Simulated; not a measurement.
# NbAu2Si2, BLYP with spin-orbit coupling: a self-consistent calculation at fixed positions

Program: an electronic-structure code (development build), plane waves with its own PAW datasets. The cell is a known structure type with other elements put in, at an estimated volume. It was generated, and needn't be a real material.

## Input

Lengths are in Å, energies in eV and positions fractional. Keys for the starting density, mixing and convergence are left out.

```yaml
crystal:
  lattice:
    - [0.0, 4.093709, 0.0]
    - [4.093709, 0.0, 0.0]
    - [2.046855, 2.046855, -4.908888]
  atoms:
    - { symbol: Nb, position: [0.0, 0.0, 0.0] }
    - { symbol: Au, position: [0.75, 0.25, 0.5] }
    - { symbol: Au, position: [0.25, 0.75, 0.5] }
    - { symbol: Si, position: [0.3312, 0.3312, 0.3376] }
    - { symbol: Si, position: [0.6688, 0.6688, 0.6624] }
kpoints:
  mp_grid: { grid: [5, 5, 4], shift: [0.0, 0.0, 0.5] }
magnetization:
  noncollinear: true
  spin_orbit: true
scf:
  occupations: { method: fermi_dirac }
hamiltonian:
  pseudopotentials: { kind: paw_fr }
  xc: blyp
basis:
  ecutwfc: 420
```

## Result

- Free energy: -32264.8489 eV per cell, -6452.9698 eV per atom (its zero depends on the PAW datasets)
- Energy extrapolated to zero smearing: -32264.7893 eV per cell
- Valence electrons: 59
- k-points at the start of the run: 30
- Spin: spinor wavefunctions, with every site's spin moment under 0.01 μB

Electrons near each atom are the smooth valence density's integral over a sphere (radii in Å: Nb 1.40, Au 1.40, Si 1.40). The spheres may overlap, only waves up to 11 Å⁻¹ are summed, and the values aren't ionic charges.

| Atom | Electrons |
|---|---|
| Nb 1 | 11.07 |
| Au 2 | 18.80 |
| Au 3 | 18.80 |
| Si 4 | 4.76 |
| Si 5 | 4.76 |

Long-wave Fourier components of the smooth valence density, as its integral over the cell times exp(-iG·r), in electrons:

| h k l | d, Å | Re | Im |
|---|---|---|---|
| 0 0 1 | 4.909 | -23.8 | 0.00 |
| 0 1 0 | 3.778 | 6.61 | 0.00 |
| 1 0 0 | 3.778 | 6.61 | 0.00 |
| 0 1 1 | 3.778 | 6.61 | 0.00 |
| 1 0 1 | 3.778 | 6.61 | 0.00 |
| 1 -1 0 | 2.895 | -14.2 | 0.00 |
| 1 1 1 | 2.895 | -14.2 | 0.00 |
| 0 1 -1 | 2.556 | 6.79 | 0.00 |
| 1 0 -1 | 2.556 | 6.79 | 0.00 |
| 0 1 2 | 2.556 | 6.80 | 0.00 |
| 1 0 2 | 2.556 | 6.80 | 0.00 |
| 1 1 0 | 2.494 | 24.0 | 0.00 |
| 1 -1 1 | 2.494 | 24.0 | 0.00 |
| 1 -1 -1 | 2.494 | 24.0 | 0.00 |

This state isn't known to be the ground state.
